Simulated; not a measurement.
# P2ZrH2O6, PBE: a self-consistent calculation at fixed positions

Program: an electronic-structure code (development build), plane waves with its own PAW datasets. The cell is strained, with displaced atoms. It was generated, and needn't be a real material.

## Input

Lengths are in Å, energies in eV and positions fractional. Keys for the starting density, mixing and convergence are left out.

```yaml
crystal:
  lattice:
    - [5.476435, -0.080918, 0.030283]
    - [-2.808295, 4.8539, 0.051297]
    - [0.031183, 0.078996, 5.724952]
  atoms:
    - { symbol: P, position: [0.298937, 0.638804, 0.287759] }
    - { symbol: P, position: [0.645407, 0.320027, 0.725078] }
    - { symbol: Zr, position: [0.996618, 0.997384, 0.007584] }
    - { symbol: H, position: [0.343724, 0.681445, 0.51769] }
    - { symbol: H, position: [0.61559, 0.30982, 0.402842] }
    - { symbol: O, position: [0.152035, 0.830542, 0.220437] }
    - { symbol: O, position: [0.139081, 0.358739, 0.229565] }
    - { symbol: O, position: [0.636624, 0.789545, 0.175066] }
    - { symbol: O, position: [0.829123, 0.200689, 0.784919] }
    - { symbol: O, position: [0.843655, 0.628561, 0.776475] }
    - { symbol: O, position: [0.348219, 0.172718, 0.792035] }
kpoints:
  mp_grid: { grid: [4, 4, 3], shift: [0.5, 0.0, 0.5] }
magnetization:
  spin_polarized: false
scf:
  occupations: { method: fermi_dirac }
  lower_state_search: "off"
hamiltonian:
  pseudopotentials: { kind: paw }
  xc: pbe
basis:
  ecutwfc: 420
```

## Result

- Free energy: -9137.0381 eV per cell, -830.6398 eV per atom (its zero depends on the PAW datasets)
- Energy extrapolated to zero smearing: -9137.0381 eV per cell
- Valence electrons: 60
- k-points at the start of the run: 24
- Spin: not polarised

Electrons near each atom are the smooth valence density's integral over a sphere (radii in Å: P 1.39, Zr 1.40, H 0.66, O 0.95). The spheres may overlap, only waves up to 11 Å⁻¹ are summed, and the values aren't ionic charges.

| Atom | Electrons |
|---|---|
| P 1 | 8.09 |
| P 2 | 9.06 |
| Zr 3 | 10.36 |
| H 4 | 0.81 |
| H 5 | 0.57 |
| O 6 | 5.81 |
| O 7 | 6.04 |
| O 8 | 5.82 |
| O 9 | 5.93 |
| O 10 | 5.88 |
| O 11 | 6.04 |

Long-wave Fourier components of the smooth valence density, as its integral over the cell times exp(-iG·r), in electrons:

| h k l | d, Å | Re | Im |
|---|---|---|---|
| 0 0 1 | 5.723 | 14.1 | -0.40 |
| 1 -1 0 | 4.820 | 6.39 | -1.61 |
| 0 1 0 | 4.811 | 5.55 | -0.55 |
| 1 0 0 | 4.699 | 10.1 | 0.13 |
| 0 1 1 | 3.734 | 22.6 | 1.13 |
| 1 -1 -1 | 3.693 | -3.87 | 1.96 |
| 1 -1 1 | 3.680 | 22.1 | -1.23 |
| 1 0 1 | 3.674 | -4.34 | 0.09 |
| 0 1 -1 | 3.633 | -4.22 | 0.72 |
| 1 0 -1 | 3.590 | 19.9 | 3.13 |
| 0 0 2 | 2.861 | -18.6 | -0.52 |
| 1 -2 0 | 2.804 | 1.88 | -3.82 |
| 2 -1 0 | 2.737 | -0.27 | -0.13 |
| 1 1 0 | 2.732 | 0.58 | -1.29 |

This state isn't known to be the ground state.
